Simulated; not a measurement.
# NaB5Sn4, r2SCAN: a self-consistent calculation at fixed positions

Program: an electronic-structure code (development build), plane waves with its own PAW datasets. The cell is a known structure type with other elements put in, at an estimated volume. It was generated, and needn't be a real material.

## Input

Lengths are in Å, energies in eV and positions fractional. Keys for the starting density, mixing and convergence are left out.

```yaml
crystal:
  lattice:
    - [4.418727, 0.0, 0.0]
    - [-2.209363, 3.82673, 0.0]
    - [-2.209363, 1.275577, 9.91946]
  atoms:
    - { symbol: Na, position: [0.499, 0.501, 0.497] }
    - { symbol: B, position: [0.591, 0.409, 0.773] }
    - { symbol: B, position: [0.939, 0.061, 0.817] }
    - { symbol: Sn, position: [0.7673, 0.2327, 0.3019] }
    - { symbol: Sn, position: [0.6785, 0.3215, 0.0355] }
    - { symbol: B, position: [0.855, 0.145, 0.565] }
    - { symbol: Sn, position: [0.2213, 0.7787, 0.6639] }
    - { symbol: B, position: [0.06, 0.94, 0.18] }
    - { symbol: Sn, position: [0.3137, 0.6863, 0.9411] }
    - { symbol: B, position: [0.138, 0.862, 0.414] }
kpoints:
  mp_grid: { grid: [5, 5, 2], shift: [0.0, 0.0, 0.0] }
magnetization:
  spin_polarized: false
scf:
  occupations: { method: fermi_dirac }
  lower_state_search: "off"
hamiltonian:
  pseudopotentials: { kind: paw }
  xc: r2scan
basis:
  ecutwfc: 500
```

## Result

- Free energy: -26409.7114 eV per cell, -2640.9711 eV per atom (its zero depends on the PAW datasets)
- Energy extrapolated to zero smearing: -26409.6399 eV per cell
- Valence electrons: 80
- k-points at the start of the run: 18
- Spin: not polarised

Electrons near each atom are the smooth valence density's integral over a sphere (radii in Å: Na 1.40, B 1.15, Sn 1.40). The spheres may overlap, only waves up to 11 Å⁻¹ are summed, and the values aren't ionic charges.

| Atom | Electrons |
|---|---|
| Na 1 | 8.52 |
| B 2 | 2.26 |
| B 3 | 2.18 |
| Sn 4 | 12.22 |
| Sn 5 | 12.46 |
| B 6 | 2.29 |
| Sn 7 | 12.26 |
| B 8 | 2.18 |
| Sn 9 | 12.41 |
| B 10 | 2.31 |

Long-wave Fourier components of the smooth valence density, as its integral over the cell times exp(-iG·r), in electrons:

| h k l | d, Å | Re | Im |
|---|---|---|---|
| 0 0 1 | 9.919 | 3.25 | 2.97 |
| 0 0 2 | 4.960 | 9.63 | 0.81 |
| 1 0 0 | 3.796 | -8.37 | 0.89 |
| 1 -1 -1 | 3.796 | -8.37 | -0.89 |
| 0 1 0 | 3.796 | -8.37 | -0.89 |
| 0 1 1 | 3.706 | -21.1 | -3.46 |
| 1 0 -1 | 3.706 | -21.1 | 3.46 |
| 1 -1 0 | 3.706 | -21.1 | -3.45 |
| 1 -1 -2 | 3.403 | 15.8 | -0.64 |
| 0 1 -1 | 3.403 | 15.8 | -0.63 |
| 1 0 1 | 3.403 | 15.8 | 0.63 |
| 0 0 3 | 3.307 | 16.0 | 5.85 |
| 0 1 2 | 3.219 | -10.5 | 0.34 |
| 1 0 -2 | 3.219 | -10.5 | -0.34 |

This state isn't known to be the ground state.
